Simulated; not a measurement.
# Hf2Au, PBE with spin-orbit coupling: a self-consistent calculation at fixed positions

Program: an electronic-structure code (development build), plane waves with its own PAW datasets. The cell matches entry 1510176 of the Crystallography Open Database, at 1.038 times its volume per atom.

## Input

Lengths are in Å, energies in eV and positions fractional. Keys for the starting density, mixing and convergence are left out.

```yaml
crystal:
  lattice:
    - [-1.63552642, 1.63552642, 5.87496643]
    - [1.63552642, -1.63552642, 5.87496643]
    - [1.63552642, 1.63552642, -5.87496643]
  atoms:
    - { symbol: Hf, position: [0.34, 0.34, 0.0] }
    - { symbol: Hf, position: [0.66, 0.66, 0.0] }
    - { symbol: Au, position: [0.0, 0.0, 0.0] }
kpoints:
  mp_grid: { grid: [6, 6, 8], shift: [0.5, 0.5, 0.5] }
magnetization:
  noncollinear: true
  spin_orbit: true
scf:
  occupations: { method: fermi_dirac }
hamiltonian:
  pseudopotentials: { kind: paw_fr }
  xc: pbe
basis:
  ecutwfc: 420
```

## Result

- Free energy: -44668.1451 eV per cell, -14889.3817 eV per atom (its zero depends on the PAW datasets)
- Energy extrapolated to zero smearing: -44668.1199 eV per cell
- Valence electrons: 71
- k-points at the start of the run: 84
- Spin: spinor wavefunctions, with every site's spin moment under 0.01 μB

Electrons near each atom are the smooth valence density's integral over a sphere (radii in Å: Hf 1.40, Au 1.40). The spheres may overlap, only waves up to 11 Å⁻¹ are summed, and the values aren't ionic charges.

| Atom | Electrons |
|---|---|
| Hf 1 | 23.90 |
| Hf 2 | 23.90 |
| Au 3 | 17.94 |

Long-wave Fourier components of the smooth valence density, as its integral over the cell times exp(-iG·r), in electrons:

| h k l | d, Å | Re | Im |
|---|---|---|---|
| 1 1 -1 | 5.875 | -3.08 | 0.00 |
| 0 1 0 | 3.151 | -6.94 | 0.00 |
| 0 1 -1 | 3.151 | -6.94 | 0.00 |
| 1 0 0 | 3.151 | -6.94 | 0.00 |
| 1 0 -1 | 3.151 | -6.94 | 0.00 |
| 2 2 -2 | 2.938 | -10.2 | 0.00 |
| 1 2 -2 | 2.511 | 39.8 | 0.00 |
| 1 2 -1 | 2.511 | 39.8 | 0.00 |
| 2 1 -2 | 2.511 | 39.8 | 0.00 |
| 2 1 -1 | 2.511 | 39.8 | 0.00 |
| 0 0 1 | 2.313 | 36.9 | 0.00 |
| 1 -1 0 | 2.313 | 36.9 | 0.00 |
| 0 2 -1 | 2.152 | -3.28 | 0.00 |
| 1 1 0 | 2.152 | -3.28 | 0.00 |

This state isn't known to be the ground state.
